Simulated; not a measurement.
# FeF6SiRbK, a composed functional: a self-consistent calculation at fixed positions

Program: an electronic-structure code (development build), plane waves with its own PAW datasets. The cell is a crystal's, with a point defect. It was generated, and needn't be a real material.

## Input

Lengths are in Å, energies in eV and positions fractional. Keys for the starting density, mixing and convergence are left out.

```yaml
crystal:
  lattice:
    - [-0.094818, 4.158304, 4.077731]
    - [4.08753, -0.078751, 4.061664]
    - [4.112018, 4.166725, -0.103239]
  atoms:
    - { symbol: Fe, position: [0.004072, 0.039305, 0.976311] }
    - { symbol: F, position: [0.772283, 0.198245, 0.229746] }
    - { symbol: F, position: [0.260201, 0.790607, 0.213175] }
    - { symbol: F, position: [0.240577, 0.797148, 0.785347] }
    - { symbol: F, position: [0.771767, 0.207584, 0.796219] }
    - { symbol: F, position: [0.243897, 0.213202, 0.779887] }
    - { symbol: F, position: [0.774167, 0.79754, 0.219103] }
    - { symbol: Si, position: [0.277111, 0.238081, 0.264235] }
    - { symbol: Rb, position: [0.749382, 0.720528, 0.794547] }
    - { symbol: K, position: [0.509716, 0.521805, 0.49914] }
kpoints:
  mp_grid: { grid: [4, 4, 4], shift: [0.5, 0.0, 0.0] }
magnetization:
  spin_polarized: false
scf:
  occupations: { method: gaussian, width: 0.1804 }
  lower_state_search: "off"
hamiltonian:
  pseudopotentials: { kind: paw }
  xc: { exchange: r2scan, correlation: pbe }
basis:
  ecutwfc: 500
```

## Result

- Free energy: -14804.6093 eV per cell, -1480.4609 eV per atom (its zero depends on the PAW datasets)
- Energy extrapolated to zero smearing: -14804.5760 eV per cell
- Valence electrons: 80
- k-points at the start of the run: 32
- Spin: not polarised

Electrons near each atom are the smooth valence density's integral over a sphere (radii in Å: Fe 1.40, F 0.96, Si 1.40, Rb 1.40, K 1.40). The spheres may overlap, only waves up to 11 Å⁻¹ are summed, and the values aren't ionic charges.

| Atom | Electrons |
|---|---|
| Fe 1 | 17.93 |
| F 2 | 6.80 |
| F 3 | 6.73 |
| F 4 | 6.79 |
| F 5 | 6.81 |
| F 6 | 6.82 |
| F 7 | 6.76 |
| Si 8 | 2.30 |
| Rb 9 | 7.50 |
| K 10 | 8.12 |

Long-wave Fourier components of the smooth valence density, as its integral over the cell times exp(-iG·r), in electrons:

| h k l | d, Å | Re | Im |
|---|---|---|---|
| 0 0 1 | 4.852 | 16.2 | 5.82 |
| 1 0 0 | 4.838 | 9.28 | 4.23 |
| 0 1 0 | 4.812 | 16.0 | 1.88 |
| 1 1 1 | 4.692 | 13.9 | -5.21 |
| 1 0 1 | 4.201 | 25.2 | 3.06 |
| 0 1 1 | 4.145 | 25.8 | -1.85 |
| 1 1 0 | 4.119 | 24.1 | -6.09 |
| 1 -1 0 | 2.977 | 11.2 | 3.35 |
| 0 1 -1 | 2.973 | 11.3 | -2.37 |
| 1 0 -1 | 2.966 | 10.4 | -1.38 |
| 1 1 2 | 2.925 | 11.9 | -0.51 |
| 2 1 1 | 2.910 | 9.94 | -0.75 |
| 1 2 1 | 2.880 | 12.1 | -4.88 |
| 1 -1 1 | 2.546 | 7.16 | 6.24 |

This state isn't known to be the ground state.
